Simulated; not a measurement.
# Si2, a composed functional: a self-consistent calculation at fixed positions

Program: an electronic-structure code (development build), plane waves with its own PAW datasets. The system is an isolated atom, molecule or cluster in a periodic box.

## Input

Lengths are in Å, energies in eV and positions fractional. Keys for the starting density, mixing and convergence are left out.

```yaml
crystal:
  lattice:
    - [13.043592, 0.0, 0.0]
    - [0.0, 10.476899, 0.0]
    - [0.0, 0.0, 14.127085]
  atoms:
    - { symbol: Si, position: [0.317884, 0.899078, 0.076912] }
    - { symbol: Si, position: [0.398772, 0.823184, 0.254437] }
kpoints:
  mp_grid: { grid: [1, 1, 1], shift: [0.0, 0.0, 0.0] }
magnetization:
  spin_polarized: false
scf:
  occupations: { method: fermi_dirac }
  lower_state_search: "off"
hamiltonian:
  pseudopotentials: { kind: paw }
  xc: { exchange: { pbe: 0.56, b88: 0.44 }, correlation: pbe }
basis:
  ecutwfc: 420
```

## Result

- Free energy: -1267.3164 eV per cell, -633.6582 eV per atom (its zero depends on the PAW datasets)
- Energy extrapolated to zero smearing: -1267.1676 eV per cell
- Valence electrons: 8
- k-points at the start of the run: 1
- Spin: not polarised

Electrons near each atom are the smooth valence density's integral over a sphere (radii in Å: Si 1.40). The spheres may overlap, only waves up to 11 Å⁻¹ are summed, and the values aren't ionic charges.

| Atom | Electrons |
|---|---|
| Si 1 | 2.60 |
| Si 2 | 2.60 |

Long-wave Fourier components of the smooth valence density, as its integral over the cell times exp(-iG·r), in electrons:

| h k l | d, Å | Re | Im |
|---|---|---|---|
| 0 0 1 | 14.127 | 3.21 | -5.47 |
| 1 0 0 | 13.044 | -4.52 | -5.59 |
| 0 1 0 | 10.477 | 4.46 | 5.31 |
| 1 0 1 | 9.583 | -4.71 | 0.71 |
| 1 0 -1 | 9.583 | 2.35 | -6.23 |
| 0 1 1 | 8.415 | 6.27 | -1.07 |
| 0 1 -1 | 8.415 | -1.56 | 4.38 |
| 1 1 0 | 8.168 | 1.27 | -6.52 |
| 1 -1 0 | 8.168 | -5.83 | -0.10 |
| 1 1 1 | 7.071 | -3.92 | -3.45 |
| 1 1 -1 | 7.071 | 5.02 | -1.77 |
| 1 -1 1 | 7.071 | -1.60 | 2.62 |
| 1 -1 -1 | 7.071 | -3.06 | -5.43 |
| 0 0 2 | 7.064 | -1.33 | -2.36 |

This state isn't known to be the ground state.
